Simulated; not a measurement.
# RbScS2, PBE: a self-consistent calculation at fixed positions

Program: an electronic-structure code (development build), plane waves with its own PAW datasets. The cell is strained, with displaced atoms. It was generated, and needn't be a real material.

## Input

Lengths are in Å, energies in eV and positions fractional. Keys for the starting density, mixing and convergence are left out.

```yaml
crystal:
  lattice:
    - [1.882477, 3.279001, 0.001976]
    - [-1.868909, 3.271168, 0.004431]
    - [-0.009363, -2.176092, 7.410958]
  atoms:
    - { symbol: Rb, position: [0.968835, 0.012245, 0.01858] }
    - { symbol: Sc, position: [0.499349, 0.465255, 0.511366] }
    - { symbol: S, position: [0.233709, 0.246022, 0.706123] }
    - { symbol: S, position: [0.839686, 0.756402, 0.317464] }
kpoints:
  mp_grid: { grid: [6, 6, 3], shift: [0.5, 0.0, 0.5] }
magnetization:
  spin_polarized: false
scf:
  occupations: { method: fermi_dirac }
  lower_state_search: "off"
hamiltonian:
  pseudopotentials: { kind: paw }
  xc: pbe
basis:
  ecutwfc: 420
```

## Result

- Free energy: -7213.8391 eV per cell, -1803.4598 eV per atom (its zero depends on the PAW datasets)
- Energy extrapolated to zero smearing: -7213.8390 eV per cell
- Valence electrons: 32
- k-points at the start of the run: 54
- Spin: not polarised

Electrons near each atom are the smooth valence density's integral over a sphere (radii in Å: Rb 1.40, Sc 1.40, S 1.32). The spheres may overlap, only waves up to 11 Å⁻¹ are summed, and the values aren't ionic charges.

| Atom | Electrons |
|---|---|
| Rb 1 | 7.53 |
| Sc 2 | 9.59 |
| S 3 | 5.42 |
| S 4 | 5.45 |

Long-wave Fourier components of the smooth valence density, as its integral over the cell times exp(-iG·r), in electrons:

| h k l | d, Å | Re | Im |
|---|---|---|---|
| 0 0 1 | 7.413 | -5.78 | 0.08 |
| 0 0 2 | 3.707 | 6.77 | -1.42 |
| 1 1 -1 | 3.239 | -1.99 | -0.87 |
| 1 0 0 | 3.227 | -0.18 | 0.40 |
| 0 1 0 | 3.216 | -1.72 | -1.79 |
| 1 1 0 | 3.143 | 5.47 | 3.29 |
| 1 0 -1 | 3.130 | 4.95 | 2.78 |
| 0 1 -1 | 3.117 | 5.14 | 1.67 |
| 1 1 -2 | 2.819 | 13.7 | 3.02 |
| 1 0 1 | 2.813 | 13.3 | -1.22 |
| 0 1 1 | 2.808 | 14.1 | -0.23 |
| 1 1 1 | 2.640 | 0.50 | -1.72 |
| 1 0 -2 | 2.630 | -0.92 | 0.46 |
| 0 1 -2 | 2.621 | 0.68 | -1.11 |

This state isn't known to be the ground state.
